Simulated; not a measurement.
# Sr2Sn2In2Ba2Al2Ge2H2, r2SCAN: a self-consistent calculation at fixed positions

Program: an electronic-structure code (development build), plane waves with its own PAW datasets. The cell is a stack of two films. It was generated, and needn't be a real material.

## Input

Lengths are in Å, energies in eV and positions fractional. Keys for the starting density, mixing and convergence are left out.

```yaml
crystal:
  lattice:
    - [5.142376, -0.166056, 0.130077]
    - [-0.15214, 4.755076, -0.013814]
    - [0.39363, -0.045627, 16.168575]
  atoms:
    - { symbol: Sr, position: [0.697652, 0.283641, 0.188436] }
    - { symbol: Sr, position: [0.218922, 0.777379, 0.439131] }
    - { symbol: Sn, position: [0.217842, 0.767757, 0.188746] }
    - { symbol: Sn, position: [0.717746, 0.290715, 0.442668] }
    - { symbol: In, position: [0.699579, 0.782651, 0.065157] }
    - { symbol: In, position: [0.223964, 0.275318, 0.317572] }
    - { symbol: Ba, position: [0.28753, 0.034402, 0.706835] }
    - { symbol: Ba, position: [0.288279, 0.545384, 0.922823] }
    - { symbol: Al, position: [0.823776, 0.526963, 0.641556] }
    - { symbol: Al, position: [0.80903, 0.022384, 0.85451] }
    - { symbol: Ge, position: [0.742353, 0.01516, 0.563063] }
    - { symbol: Ge, position: [0.730904, 0.531282, 0.785231] }
    - { symbol: H, position: [0.151602, 0.514921, 0.640521] }
    - { symbol: H, position: [0.146288, 0.030013, 0.856471] }
kpoints:
  mp_grid: { grid: [4, 4, 2], shift: [0.0, 0.5, 0.0] }
magnetization:
  spin_polarized: false
scf:
  occupations: { method: fermi_dirac }
  lower_state_search: "off"
hamiltonian:
  pseudopotentials: { kind: paw }
  xc: r2scan
basis:
  ecutwfc: 500
```

## Result

- Free energy: -52062.6078 eV per cell, -3718.7577 eV per atom (its zero depends on the PAW datasets)
- Energy extrapolated to zero smearing: -52062.5290 eV per cell
- Valence electrons: 130
- k-points at the start of the run: 16
- Spin: not polarised

Electrons near each atom are the smooth valence density's integral over a sphere (radii in Å: Sr 1.40, Sn 1.40, In 1.40, Ba 1.40, Al 1.40, Ge 1.40, H 0.66). The spheres may overlap, only waves up to 11 Å⁻¹ are summed, and the values aren't ionic charges.

| Atom | Electrons |
|---|---|
| Sr 1 | 8.06 |
| Sr 2 | 8.03 |
| Sn 3 | 12.20 |
| Sn 4 | 12.34 |
| In 5 | 11.45 |
| In 6 | 11.51 |
| Ba 7 | 7.39 |
| Ba 8 | 7.38 |
| Al 9 | 2.13 |
| Al 10 | 1.98 |
| Ge 11 | 13.09 |
| Ge 12 | 13.11 |
| H 13 | 0.68 |
| H 14 | 0.70 |

Long-wave Fourier components of the smooth valence density, as its integral over the cell times exp(-iG·r), in electrons:

| h k l | d, Å | Re | Im |
|---|---|---|---|
| 0 0 1 | 16.153 | -10.4 | -8.26 |
| 0 0 2 | 8.077 | -5.91 | -1.53 |
| 0 0 3 | 5.385 | -18.5 | -10.2 |
| 1 0 0 | 5.130 | -5.25 | 12.6 |
| 1 0 1 | 4.960 | -20.5 | -6.18 |
| 1 0 -1 | 4.821 | 13.1 | -2.39 |
| 0 1 0 | 4.748 | -1.17 | 1.85 |
| 0 1 -1 | 4.559 | -9.37 | 23.7 |
| 0 1 1 | 4.551 | -16.9 | 18.7 |
| 1 0 2 | 4.430 | 10.6 | 20.5 |
| 1 0 -2 | 4.237 | -16.4 | 15.9 |
| 0 1 -2 | 4.099 | -4.12 | 24.7 |
| 0 1 2 | 4.087 | 27.8 | -13.5 |
| 0 0 4 | 4.038 | 3.99 | 3.11 |

This state isn't known to be the ground state.
